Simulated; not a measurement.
# O2NiNaMn3Ru3As3, a composed functional: a self-consistent calculation at fixed positions

Program: an electronic-structure code (development build), plane waves with its own PAW datasets. The cell is a stack of two films. It was generated, and needn't be a real material.

## Input

Lengths are in Å, energies in eV and positions fractional. Keys for the starting density, mixing and convergence are left out.

```yaml
crystal:
  lattice:
    - [3.099994, -0.022708, -0.001636]
    - [-0.044699, 6.201061, -0.013694]
    - [-0.004637, -0.019719, 8.954639]
  atoms:
    - { symbol: O, position: [0.892026, 0.896487, 0.10644] }
    - { symbol: O, position: [0.906529, 0.319906, 0.11066] }
    - { symbol: Ni, position: [0.419261, 0.108218, 0.105968] }
    - { symbol: Na, position: [0.41464, 0.611407, 0.108095] }
    - { symbol: Mn, position: [0.662575, 0.784135, 0.882878] }
    - { symbol: Mn, position: [0.65145, 0.901409, 0.461076] }
    - { symbol: Mn, position: [0.652697, 0.393131, 0.608599] }
    - { symbol: Ru, position: [0.146674, 0.456426, 0.88443] }
    - { symbol: Ru, position: [0.157004, 0.074125, 0.707246] }
    - { symbol: Ru, position: [0.150275, 0.563229, 0.365788] }
    - { symbol: As, position: [0.677101, 0.201222, 0.886389] }
    - { symbol: As, position: [0.142896, 0.702183, 0.64847] }
    - { symbol: As, position: [0.156662, 0.185039, 0.417376] }
kpoints:
  mp_grid: { grid: [6, 3, 2], shift: [0.0, 0.5, 0.5] }
magnetization:
  spin_polarized: false
scf:
  occupations: { method: fermi_dirac, width: 0.0398 }
  lower_state_search: "off"
hamiltonian:
  pseudopotentials: { kind: paw }
  xc: { exchange: { slater: 0.29, rpbe: 0.71 }, correlation: vwn5 }
basis:
  ecutwfc: 420
```

## Result

- Free energy: -52423.1976 eV per cell, -4032.5537 eV per atom (its zero depends on the PAW datasets)
- Energy extrapolated to zero smearing: -52423.1429 eV per cell
- Valence electrons: 177
- k-points at the start of the run: 18
- Spin: not polarised

Electrons near each atom are the smooth valence density's integral over a sphere (radii in Å: O 0.95, Ni 1.38, Na 1.40, Mn 1.40, Ru 1.40, As 1.40). The spheres may overlap, only waves up to 11 Å⁻¹ are summed, and the values aren't ionic charges.

| Atom | Electrons |
|---|---|
| O 1 | 5.57 |
| O 2 | 5.61 |
| Ni 3 | 17.99 |
| Na 4 | 8.91 |
| Mn 5 | 14.59 |
| Mn 6 | 14.63 |
| Mn 7 | 14.65 |
| Ru 8 | 15.77 |
| Ru 9 | 15.53 |
| Ru 10 | 15.05 |
| As 11 | 15.31 |
| As 12 | 14.55 |
| As 13 | 14.39 |

Long-wave Fourier components of the smooth valence density, as its integral over the cell times exp(-iG·r), in electrons:

| h k l | d, Å | Re | Im |
|---|---|---|---|
| 0 0 1 | 8.955 | 2.14 | 18.6 |
| 0 1 0 | 6.200 | 3.54 | -11.1 |
| 0 1 -1 | 5.108 | 4.09 | -4.35 |
| 0 1 1 | 5.087 | 1.23 | -10.8 |
| 0 0 2 | 4.477 | 15.9 | 2.77 |
| 0 1 -2 | 3.638 | 5.24 | 5.55 |
| 0 1 2 | 3.622 | 2.17 | -9.69 |
| 0 2 0 | 3.100 | -3.78 | -16.4 |
| 1 0 0 | 3.100 | -3.50 | -9.99 |
| 0 0 3 | 2.985 | -8.71 | -18.1 |
| 0 2 -1 | 2.934 | 5.14 | 1.59 |
| 1 0 -1 | 2.930 | -5.57 | 3.47 |
| 1 0 1 | 2.928 | -23.1 | 12.7 |
| 0 2 1 | 2.926 | -15.9 | -17.6 |

This state isn't known to be the ground state.
